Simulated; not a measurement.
# Pt8Gd4, PBE: a self-consistent calculation at fixed positions

Program: an electronic-structure code (development build), plane waves with its own PAW datasets. The cell is a slab in vacuum. It was generated, and needn't be a real material.

## Input

Lengths are in Å, energies in eV and positions fractional. Keys for the starting density, mixing and convergence are left out.

```yaml
crystal:
  lattice:
    - [5.362718, 0.0, 0.0]
    - [2.672539, 4.668714, 0.0]
    - [0.0, 0.0, 16.200868]
  atoms:
    - { symbol: Pt, position: [0.670065, 0.728788, 0.061536] }
    - { symbol: Pt, position: [0.00595, 0.02505, 0.323288] }
    - { symbol: Pt, position: [0.684456, 0.196489, 0.042652] }
    - { symbol: Pt, position: [0.072737, 0.495747, 0.322683] }
    - { symbol: Pt, position: [0.169872, 0.719098, 0.050655] }
    - { symbol: Pt, position: [0.53937, 0.027669, 0.325264] }
    - { symbol: Pt, position: [0.881357, 0.824449, 0.181504] }
    - { symbol: Pt, position: [0.220424, 0.188909, 0.469551] }
    - { symbol: Gd, position: [0.178267, 0.211578, 0.148246] }
    - { symbol: Gd, position: [0.54121, 0.479785, 0.439471] }
    - { symbol: Gd, position: [0.512843, 0.531565, 0.219131] }
    - { symbol: Gd, position: [0.85508, 0.859903, 0.491911] }
kpoints:
  mp_grid: { grid: [4, 4, 1], shift: [0.0, 0.5, 0.0] }
magnetization:
  spin_polarized: false
scf:
  occupations: { method: fermi_dirac, width: 0.0955 }
  lower_state_search: "off"
hamiltonian:
  pseudopotentials: { kind: paw }
  xc: pbe
basis:
  ecutwfc: 420
```

## Result

- Free energy: -137491.3379 eV per cell, -11457.6115 eV per atom (its zero depends on the PAW datasets)
- Energy extrapolated to zero smearing: -137489.7120 eV per cell
- Valence electrons: 216
- k-points at the start of the run: 8
- Spin: not polarised

Electrons near each atom are the smooth valence density's integral over a sphere (radii in Å: Pt 1.40, Gd 1.40). The spheres may overlap, only waves up to 11 Å⁻¹ are summed, and the values aren't ionic charges.

| Atom | Electrons |
|---|---|
| Pt 1 | 17.14 |
| Pt 2 | 17.10 |
| Pt 3 | 16.94 |
| Pt 4 | 17.12 |
| Pt 5 | 17.05 |
| Pt 6 | 17.15 |
| Pt 7 | 17.24 |
| Pt 8 | 16.92 |
| Gd 9 | 15.90 |
| Gd 10 | 15.92 |
| Gd 11 | 15.91 |
| Gd 12 | 15.90 |

Long-wave Fourier components of the smooth valence density, as the integral over the cell of the density times exp(-iG·r), in electrons:

| h k l | d, Å | Re | Im |
|---|---|---|---|
| 0 0 1 | 16.201 | -3.43 | -122 |
| 0 0 2 | 8.100 | 22.6 | -5.25 |
| 0 0 3 | 5.400 | 0.13 | -41.7 |
| 0 1 0 | 4.669 | 10.8 | 7.09 |
| 1 0 0 | 4.654 | 8.14 | 8.33 |
| 1 1 0 | 4.646 | -4.93 | 24.6 |
| 0 1 1 | 4.486 | -2.97 | 14.1 |
| 0 1 -1 | 4.486 | -8.13 | 21.4 |
| 1 0 1 | 4.473 | -3.89 | 3.51 |
| 1 0 -1 | 4.473 | -4.84 | 17.2 |
| 1 1 1 | 4.466 | 22.7 | 7.01 |
| 1 1 -1 | 4.466 | 1.43 | -3.37 |
| 0 0 4 | 4.050 | 18.9 | -22.4 |
| 0 1 2 | 4.045 | 20.7 | 4.87 |

This state isn't known to be the ground state. Spin polarisation was switched off, and a magnetic state may lie much lower.
